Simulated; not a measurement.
# LiAl2O6BrCr3Si6, PBE: a self-consistent calculation at fixed positions

Program: an electronic-structure code (development build), plane waves with its own PAW datasets. The cell is a stack of two films. It was generated, and needn't be a real material.

## Input

Lengths are in Å, energies in eV and positions fractional. Keys for the starting density, mixing and convergence are left out.

```yaml
crystal:
  lattice:
    - [4.778063, -0.024804, 0.069414]
    - [-2.367549, -4.173058, -0.013144]
    - [0.2072, -0.074323, 14.261575]
  atoms:
    - { symbol: Li, position: [0.362654, 0.615623, 0.188305] }
    - { symbol: Al, position: [0.03837, 0.950434, 0.188203] }
    - { symbol: Al, position: [0.704798, 0.288245, 0.1872] }
    - { symbol: O, position: [0.007354, 0.618309, 0.266846] }
    - { symbol: O, position: [0.730572, 0.988276, 0.265348] }
    - { symbol: O, position: [0.364824, 0.259245, 0.263557] }
    - { symbol: O, position: [0.367063, 0.984339, 0.10704] }
    - { symbol: O, position: [0.000265, 0.256253, 0.109245] }
    - { symbol: O, position: [0.725963, 0.625634, 0.108162] }
    - { symbol: Br, position: [0.360515, 0.616887, 0.482221] }
    - { symbol: Cr, position: [0.478428, 0.482698, 0.791328] }
    - { symbol: Cr, position: [0.476117, 0.973364, 0.668059] }
    - { symbol: Cr, position: [0.979565, 0.471464, 0.917215] }
    - { symbol: Si, position: [0.294094, 0.137784, 0.916456] }
    - { symbol: Si, position: [0.14181, 0.816306, 0.787959] }
    - { symbol: Si, position: [0.818117, 0.634166, 0.668108] }
    - { symbol: Si, position: [0.637381, 0.808423, 0.914926] }
    - { symbol: Si, position: [0.821272, 0.148939, 0.789847] }
    - { symbol: Si, position: [0.146244, 0.305162, 0.665454] }
kpoints:
  mp_grid: { grid: [4, 4, 2], shift: [0.5, 0.5, 0.0] }
magnetization:
  spin_polarized: false
scf:
  occupations: { method: fermi_dirac }
  lower_state_search: "off"
hamiltonian:
  pseudopotentials: { kind: paw }
  xc: pbe
basis:
  ecutwfc: 420
```

## Result

- Free energy: -21408.2082 eV per cell, -1126.7478 eV per atom (its zero depends on the PAW datasets)
- Energy extrapolated to zero smearing: -21407.9031 eV per cell
- Valence electrons: 118
- k-points at the start of the run: 16
- Spin: not polarised

Electrons near each atom are the smooth valence density's integral over a sphere (radii in Å: Li 1.40, Al 1.40, O 0.95, Br 1.40, Cr 1.40, Si 1.40). The spheres may overlap, only waves up to 11 Å⁻¹ are summed, and the values aren't ionic charges.

| Atom | Electrons |
|---|---|
| Li 1 | 3.65 |
| Al 2 | 3.94 |
| Al 3 | 3.99 |
| O 4 | 5.54 |
| O 5 | 5.55 |
| O 6 | 5.56 |
| O 7 | 5.58 |
| O 8 | 5.60 |
| O 9 | 5.55 |
| Br 10 | 5.81 |
| Cr 11 | 14.11 |
| Cr 12 | 13.58 |
| Cr 13 | 13.42 |
| Si 14 | 3.42 |
| Si 15 | 4.17 |
| Si 16 | 3.57 |
| Si 17 | 3.46 |
| Si 18 | 4.12 |
| Si 19 | 3.52 |

Long-wave Fourier components of the smooth valence density, as its integral over the cell times exp(-iG·r), in electrons:

| h k l | d, Å | Re | Im |
|---|---|---|---|
| 0 0 1 | 14.257 | 21.9 | 12.0 |
| 0 0 2 | 7.128 | -29.6 | -7.52 |
| 0 0 3 | 4.752 | -7.34 | 5.13 |
| 0 1 0 | 4.185 | -10.7 | 0.17 |
| 1 0 0 | 4.167 | -10.0 | -3.57 |
| 1 -1 0 | 4.130 | -9.26 | 3.62 |
| 1 0 1 | 4.032 | 15.4 | -7.66 |
| 0 1 1 | 4.027 | -11.2 | -11.7 |
| 0 1 -1 | 4.005 | -10.1 | 0.44 |
| 1 -1 1 | 3.989 | -1.92 | -7.55 |
| 1 0 -1 | 3.967 | 10.2 | 17.5 |
| 1 -1 -1 | 3.946 | 0.71 | -0.45 |
| 1 0 2 | 3.646 | 13.2 | 9.70 |
| 0 1 2 | 3.625 | -1.70 | -18.2 |

This state isn't known to be the ground state.
